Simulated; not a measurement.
# I2Cs2O2, r2SCAN: a self-consistent calculation at fixed positions

Program: an electronic-structure code (development build), plane waves with its own PAW datasets. The cell is a known structure type with other elements put in, at an estimated volume. It was generated, and needn't be a real material.

## Input

Lengths are in Å, energies in eV and positions fractional. Keys for the starting density, mixing and convergence are left out.

```yaml
crystal:
  lattice:
    - [4.275415, 0.0, 0.0]
    - [0.0, 4.275415, 0.0]
    - [0.0, 0.0, 9.810751]
  atoms:
    - { symbol: I, position: [0.25, 0.25, 0.649] }
    - { symbol: I, position: [0.75, 0.75, 0.351] }
    - { symbol: Cs, position: [0.25, 0.25, 0.206] }
    - { symbol: Cs, position: [0.75, 0.75, 0.794] }
    - { symbol: O, position: [0.75, 0.25, 0.0] }
    - { symbol: O, position: [0.25, 0.75, 0.0] }
kpoints:
  mp_grid: { grid: [4, 4, 2], shift: [0.0, 0.0, 0.5] }
magnetization:
  spin_polarized: false
scf:
  occupations: { method: fermi_dirac }
  lower_state_search: "off"
hamiltonian:
  pseudopotentials: { kind: paw }
  xc: r2scan
basis:
  ecutwfc: 500
```

## Result

- Free energy: -27558.7216 eV per cell, -4593.1203 eV per atom (its zero depends on the PAW datasets)
- Energy extrapolated to zero smearing: -27558.5005 eV per cell
- Valence electrons: 64
- k-points at the start of the run: 6
- Spin: not polarised

Electrons near each atom are the smooth valence density's integral over a sphere (radii in Å: I 1.40, Cs 1.40, O 0.95). The spheres may overlap, only waves up to 11 Å⁻¹ are summed, and the values aren't ionic charges.

| Atom | Electrons |
|---|---|
| I 1 | 15.07 |
| I 2 | 15.07 |
| Cs 3 | 6.74 |
| Cs 4 | 6.74 |
| O 5 | 5.23 |
| O 6 | 5.23 |

Long-wave Fourier components of the smooth valence density, as its integral over the cell times exp(-iG·r), in electrons:

| h k l | d, Å | Re | Im |
|---|---|---|---|
| 0 0 1 | 9.811 | -2.90 | 0.00 |
| 0 0 2 | 4.905 | -7.00 | 0.00 |
| 0 1 1 | 3.919 | 10.9 | 0.00 |
| 0 1 -1 | 3.919 | -10.9 | 0.00 |
| 1 0 1 | 3.919 | 10.9 | 0.00 |
| 1 0 -1 | 3.919 | -10.9 | 0.00 |
| 0 0 3 | 3.270 | 24.5 | 0.00 |
| 0 1 2 | 3.223 | -24.0 | 0.00 |
| 0 1 -2 | 3.223 | 24.0 | 0.00 |
| 1 0 2 | 3.223 | -24.0 | 0.00 |
| 1 0 -2 | 3.223 | 24.0 | 0.00 |
| 1 1 0 | 3.023 | -17.6 | 0.00 |
| 1 -1 0 | 3.023 | 17.6 | 0.00 |
| 1 1 1 | 2.889 | 18.6 | 0.00 |

This state isn't known to be the ground state.
